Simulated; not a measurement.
# Cm2Cl6, r2SCAN: a self-consistent calculation at fixed positions

Program: an electronic-structure code (development build), plane waves with its own PAW datasets. The cell is strained, with displaced atoms. It was generated, and needn't be a real material.

## Input

Lengths are in Å, energies in eV and positions fractional. Keys for the starting density, mixing and convergence are left out.

```yaml
crystal:
  lattice:
    - [3.748261, 6.433266, -0.027804]
    - [-3.681715, 6.394845, -0.023075]
    - [-0.002684, -0.016671, 4.200084]
  atoms:
    - { symbol: Cm, position: [0.339088, 0.284114, 0.229325] }
    - { symbol: Cm, position: [0.669904, 0.702587, 0.760148] }
    - { symbol: Cl, position: [0.445529, 0.943363, 0.21333] }
    - { symbol: Cl, position: [0.080465, 0.282091, 0.720291] }
    - { symbol: Cl, position: [0.690377, 0.364318, 0.232924] }
    - { symbol: Cl, position: [0.589387, 0.10778, 0.827308] }
    - { symbol: Cl, position: [0.925353, 0.694458, 0.233117] }
    - { symbol: Cl, position: [0.370067, 0.593814, 0.803829] }
kpoints:
  mp_grid: { grid: [3, 3, 4], shift: [0.5, 0.5, 0.0] }
magnetization:
  spin_polarized: false
scf:
  occupations: { method: fermi_dirac }
  lower_state_search: standard
hamiltonian:
  pseudopotentials: { kind: paw }
  xc: r2scan
basis:
  ecutwfc: 500
```

## Result

- Free energy: -38904.0675 eV per cell, -4863.0084 eV per atom (its zero depends on the PAW datasets)
- Energy extrapolated to zero smearing: -38903.8535 eV per cell
- Valence electrons: 78
- k-points at the start of the run: 19
- Spin: not polarised

Electrons near each atom are the smooth valence density's integral over a sphere (radii in Å: Cm 1.40, Cl 1.28). The spheres may overlap, only waves up to 11 Å⁻¹ are summed, and the values aren't ionic charges.

| Atom | Electrons |
|---|---|
| Cm 1 | 15.64 |
| Cm 2 | 15.36 |
| Cl 3 | 6.61 |
| Cl 4 | 6.24 |
| Cl 5 | 6.22 |
| Cl 6 | 6.45 |
| Cl 7 | 6.27 |
| Cl 8 | 6.26 |

Long-wave Fourier components of the smooth valence density, as its integral over the cell times exp(-iG·r), in electrons:

| h k l | d, Å | Re | Im |
|---|---|---|---|
| 1 0 0 | 6.458 | -21.7 | 2.66 |
| 1 1 0 | 6.414 | -24.4 | 0.41 |
| 0 1 0 | 6.400 | -9.61 | -3.48 |
| 0 0 1 | 4.200 | 7.72 | -0.69 |
| 2 1 0 | 3.723 | 12.7 | -0.58 |
| 1 -1 0 | 3.715 | 13.8 | -1.81 |
| 1 2 0 | 3.689 | 6.41 | 0.33 |
| 1 0 -1 | 3.529 | 6.19 | 0.25 |
| 1 1 -1 | 3.526 | -14.1 | 0.44 |
| 0 1 -1 | 3.516 | 15.3 | 1.82 |
| 1 0 1 | 3.513 | -16.6 | -0.01 |
| 0 1 1 | 3.507 | -14.3 | -1.75 |
| 1 1 1 | 3.501 | 12.0 | 5.22 |
| 2 0 0 | 3.229 | -3.95 | 0.59 |

This state isn't known to be the ground state.
